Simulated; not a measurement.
# Lu2I2O2, a composed functional: a self-consistent calculation at fixed positions

Program: an electronic-structure code (development build), plane waves with its own PAW datasets. The cell is a slab in vacuum. It was generated, and needn't be a real material.

## Input

Lengths are in Å, energies in eV and positions fractional. Keys for the starting density, mixing and convergence are left out.

```yaml
crystal:
  lattice:
    - [3.875781, 0.0, 0.0]
    - [-0.00289, -3.870279, 0.0]
    - [0.0, 0.0, 24.45088088]
  atoms:
    - { symbol: Lu, position: [0.779788, 0.764865, 0.56594501] }
    - { symbol: Lu, position: [0.285938, 0.217687, 0.65236426] }
    - { symbol: I, position: [0.292133, 0.143719, 0.48779918] }
    - { symbol: I, position: [0.756817, 0.771535, 0.34763574] }
    - { symbol: O, position: [0.2696, 0.749273, 0.60020463] }
    - { symbol: O, position: [0.758039, 0.255273, 0.61441617] }
kpoints:
  mp_grid: { grid: [5, 5, 1], shift: [0.0, 0.5, 0.0] }
magnetization:
  spin_polarized: false
scf:
  occupations: { method: fermi_dirac }
  lower_state_search: "off"
hamiltonian:
  pseudopotentials: { kind: paw }
  xc: { exchange: r2scan, correlation: pbe }
efield:
  axis: 3
  dipole_correction: true
basis:
  ecutwfc: 500
```

## Result

- Free energy: -45683.3141 eV per cell, -7613.8857 eV per atom (its zero depends on the PAW datasets)
- Energy extrapolated to zero smearing: -45683.2685 eV per cell
- Valence electrons: 96
- k-points at the start of the run: 13
- Spin: not polarised

Electrons near each atom are the smooth valence density's integral over a sphere (radii in Å: Lu 1.40, I 1.40, O 0.95). The spheres may overlap, only waves up to 11 Å⁻¹ are summed, and the values aren't ionic charges.

| Atom | Electrons |
|---|---|
| Lu 1 | 23.04 |
| Lu 2 | 22.95 |
| I 3 | 15.16 |
| I 4 | 14.88 |
| O 5 | 5.84 |
| O 6 | 5.83 |

Long-wave Fourier components of the smooth valence density, as the integral over the cell of the density times exp(-iG·r), in electrons:

| h k l | d, Å | Re | Im |
|---|---|---|---|
| 0 0 1 | 24.451 | -72.8 | 22.6 |
| 0 0 2 | 12.225 | 21.5 | -34.1 |
| 0 0 3 | 8.150 | 19.8 | 30.9 |
| 0 0 4 | 6.113 | -26.5 | -17.8 |
| 0 0 5 | 4.890 | 5.49 | 3.56 |
| 0 0 6 | 4.075 | 16.7 | 5.27 |
| 1 0 0 | 3.876 | -3.79 | 0.52 |
| 0 1 0 | 3.870 | 14.8 | 2.90 |
| 1 0 1 | 3.828 | 18.7 | -3.95 |
| 1 0 -1 | 3.828 | -13.9 | 0.98 |
| 0 1 1 | 3.823 | 4.81 | -2.54 |
| 0 1 -1 | 3.823 | -29.2 | -6.32 |
| 1 0 2 | 3.695 | -12.4 | 4.39 |
| 1 0 -2 | 3.695 | 13.2 | 0.89 |

This state isn't known to be the ground state.
